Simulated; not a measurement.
# FGeS2, a composed functional: a self-consistent calculation at fixed positions

Program: an electronic-structure code (development build), plane waves with its own PAW datasets. The cell is a known structure type with other elements put in, then strained and with its atoms displaced. It was generated, and needn't be a real material.

## Input

Lengths are in Å, energies in eV and positions fractional. Keys for the starting density, mixing and convergence are left out.

```yaml
crystal:
  lattice:
    - [3.517818, 0.02047, 0.038025]
    - [-1.741182, 2.951434, -0.046036]
    - [0.057155, -2.031043, 6.419315]
  atoms:
    - { symbol: F, position: [0.510627, 0.01531, 0.503426] }
    - { symbol: Ge, position: [0.986545, 0.98558, 0.996087] }
    - { symbol: S, position: [0.231955, 0.478892, 0.692405] }
    - { symbol: S, position: [0.74315, 0.528438, 0.298398] }
kpoints:
  mp_grid: { grid: [4, 4, 2], shift: [0, 0, 0] }
magnetization:
  spin_polarized: false
scf:
  occupations: { method: fermi_dirac }
hamiltonian:
  pseudopotentials: { kind: paw }
  xc: { exchange: pbe, correlation: pbe, exx: { coeff: 0.144 } }
basis:
  ecutwfc: 420
```

## Result

The hybrid ran on the mesh above. Its free energy and density were then corrected to a 6×6×3 mesh, by adding the change that a PBE run showed between the two meshes.

- Free energy: -6903.3587 eV per cell, -1725.8397 eV per atom (its zero depends on the PAW datasets)
- Valence electrons: 33
- k-points at the start of the run: 20
- Spin: not polarised

Electrons near each atom are the smooth valence density's integral over a sphere (radii in Å: F 0.96, Ge 1.40, S 1.32). The spheres may overlap, only waves up to 11 Å⁻¹ are summed, and the values aren't ionic charges.

| Atom | Electrons |
|---|---|
| F 1 | 6.62 |
| Ge 2 | 12.42 |
| S 3 | 4.91 |
| S 4 | 4.92 |

Long-wave Fourier components of the smooth valence density, as its integral over the cell times exp(-iG·r), in electrons:

| h k l | d, Å | Re | Im |
|---|---|---|---|
| 0 0 1 | 6.399 | 2.71 | 0.35 |
| 0 0 2 | 3.200 | 10.9 | 0.00 |
| 1 0 0 | 3.007 | 4.27 | 1.16 |
| 1 -1 0 | 2.959 | 4.64 | -0.18 |
| 0 1 -1 | 2.935 | 4.89 | 0.98 |
| 1 -1 1 | 2.893 | 10.1 | -0.37 |
| 1 0 -1 | 2.890 | 10.1 | 0.12 |
| 0 1 0 | 2.815 | 9.99 | 0.44 |
| 1 0 1 | 2.579 | 17.0 | 0.90 |
| 0 1 -2 | 2.541 | 16.7 | -0.16 |
| 1 -1 -1 | 2.518 | 16.6 | 0.23 |
| 1 -1 2 | 2.401 | 5.08 | 0.68 |
| 1 0 -2 | 2.373 | 5.22 | 0.44 |
| 0 1 1 | 2.325 | 4.74 | 1.49 |

This state isn't known to be the ground state.
